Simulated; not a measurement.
# Ga6Ti4, r2SCAN: a self-consistent calculation at fixed positions

Program: an electronic-structure code (development build), plane waves with its own PAW datasets. The cell is a known structure type with other elements put in, at an estimated volume. It was generated, and needn't be a real material.

## Input

Lengths are in Å, energies in eV and positions fractional. Keys for the starting density, mixing and convergence are left out.

```yaml
crystal:
  lattice:
    - [0.0, 6.6226, 2.658758]
    - [4.568282, 0.0, 2.658758]
    - [4.568282, 0.0, -2.658758]
  atoms:
    - { symbol: Ga, position: [0.0, 0.62, 0.38] }
    - { symbol: Ga, position: [0.5, 0.87, 0.63] }
    - { symbol: Ti, position: [0.108, 0.125, 0.233] }
    - { symbol: Ti, position: [0.892, 0.875, 0.767] }
    - { symbol: Ti, position: [0.608, 0.017, 0.125] }
    - { symbol: Ti, position: [0.392, 0.483, 0.375] }
    - { symbol: Ga, position: [0.24, 0.565, 0.805] }
    - { symbol: Ga, position: [0.76, 0.435, 0.195] }
    - { symbol: Ga, position: [0.74, 0.445, 0.685] }
    - { symbol: Ga, position: [0.26, 0.055, 0.815] }
kpoints:
  mp_grid: { grid: [3, 4, 4], shift: [0.0, 0.5, 0.5] }
magnetization:
  spin_polarized: false
scf:
  occupations: { method: gaussian, width: 0.0234 }
  lower_state_search: "off"
hamiltonian:
  pseudopotentials: { kind: paw }
  xc: r2scan
basis:
  ecutwfc: 500
```

## Result

- Free energy: -32763.3919 eV per cell, -3276.3392 eV per atom (its zero depends on the PAW datasets)
- Energy extrapolated to zero smearing: -32763.3908 eV per cell
- Valence electrons: 126
- k-points at the start of the run: 16
- Spin: not polarised

Electrons near each atom are the smooth valence density's integral over a sphere (radii in Å: Ga 1.40, Ti 1.40). The spheres may overlap, only waves up to 11 Å⁻¹ are summed, and the values aren't ionic charges.

| Atom | Electrons |
|---|---|
| Ga 1 | 12.39 |
| Ga 2 | 12.39 |
| Ti 3 | 10.75 |
| Ti 4 | 10.75 |
| Ti 5 | 10.75 |
| Ti 6 | 10.75 |
| Ga 7 | 12.42 |
| Ga 8 | 12.42 |
| Ga 9 | 12.42 |
| Ga 10 | 12.42 |

Long-wave Fourier components of the smooth valence density, as the integral over the cell of the density times exp(-iG·r), in electrons:

| h k l | d, Å | Re | Im |
|---|---|---|---|
| 0 1 0 | 4.342 | -7.09 | 5.93 |
| 1 1 0 | 4.342 | -5.93 | -7.09 |
| 0 0 1 | 4.342 | -5.93 | 7.09 |
| 1 0 -1 | 4.342 | -7.09 | 5.93 |
| 1 1 1 | 3.760 | 1.83 | 0.00 |
| 1 -1 -1 | 3.760 | 1.83 | 0.00 |
| 2 0 0 | 3.311 | -12.3 | 0.00 |
| 1 0 1 | 3.184 | 9.45 | -6.74 |
| 1 -1 0 | 3.184 | -6.74 | -9.45 |
| 2 0 -1 | 3.184 | -6.74 | 9.45 |
| 2 1 0 | 3.184 | 9.45 | 6.74 |
| 2 1 1 | 2.681 | -23.0 | 0.00 |
| 2 -1 -1 | 2.681 | 23.0 | 0.00 |
| 0 1 2 | 2.592 | -3.42 | -9.02 |

This state isn't known to be the ground state.
